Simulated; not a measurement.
# Fe2Co2Al, PBE: a self-consistent calculation at fixed positions

Program: an electronic-structure code (development build), plane waves with its own PAW datasets. The cell is a known structure type with other elements put in, at an estimated volume. It was generated, and needn't be a real material.

## Input

Lengths are in Å, energies in eV and positions fractional. Keys for the starting density, mixing and convergence are left out.

```yaml
crystal:
  lattice:
    - [0.0, 4.719575, 0.0]
    - [3.522278, 0.0, 0.0]
    - [1.761139, 2.359788, -3.700797]
  atoms:
    - { symbol: Fe, position: [0.7307, 0.5, 0.0] }
    - { symbol: Fe, position: [0.2693, 0.5, 0.0] }
    - { symbol: Co, position: [0.29762, 0.79762, 0.40476] }
    - { symbol: Co, position: [0.70238, 0.20238, 0.59524] }
    - { symbol: Al, position: [0.0, 0.0, 0.0] }
kpoints:
  mp_grid: { grid: [5, 6, 5], shift: [0.0, 0.0, 0.0] }
magnetization:
  spin_polarized: false
scf:
  occupations: { method: fermi_dirac }
  lower_state_search: "off"
hamiltonian:
  pseudopotentials: { kind: paw }
  xc: pbe
basis:
  ecutwfc: 420
```

## Result

- Free energy: -19747.8552 eV per cell, -3949.5710 eV per atom (its zero depends on the PAW datasets)
- Energy extrapolated to zero smearing: -19747.6608 eV per cell
- Valence electrons: 69
- k-points at the start of the run: 48
- Spin: not polarised

Electrons near each atom are the smooth valence density's integral over a sphere (radii in Å: Fe 1.40, Co 1.39, Al 1.40). The spheres may overlap, only waves up to 11 Å⁻¹ are summed, and the values aren't ionic charges.

| Atom | Electrons |
|---|---|
| Fe 1 | 16.36 |
| Fe 2 | 16.36 |
| Co 3 | 16.57 |
| Co 4 | 16.57 |
| Al 5 | 3.07 |

Long-wave Fourier components of the smooth valence density, as its integral over the cell times exp(-iG·r), in electrons:

| h k l | d, Å | Re | Im |
|---|---|---|---|
| 1 0 0 | 3.979 | -10.2 | 0.00 |
| 1 0 1 | 3.979 | -10.2 | 0.00 |
| 0 0 1 | 3.701 | 3.71 | 0.00 |
| 0 1 0 | 3.180 | -15.4 | 0.00 |
| 0 1 1 | 3.180 | -15.4 | 0.00 |
| 1 1 1 | 2.823 | -21.3 | 0.00 |
| 1 -1 0 | 2.823 | -21.3 | 0.00 |
| 2 0 1 | 2.360 | 2.91 | 0.00 |
| 1 1 0 | 2.244 | 19.5 | 0.00 |
| 1 1 2 | 2.244 | 19.5 | 0.00 |
| 1 -1 1 | 2.244 | 19.5 | 0.00 |
| 1 -1 -1 | 2.244 | 19.5 | 0.00 |
| 1 0 2 | 2.187 | 13.9 | 0.00 |
| 1 0 -1 | 2.187 | 13.9 | 0.00 |

This state isn't known to be the ground state.
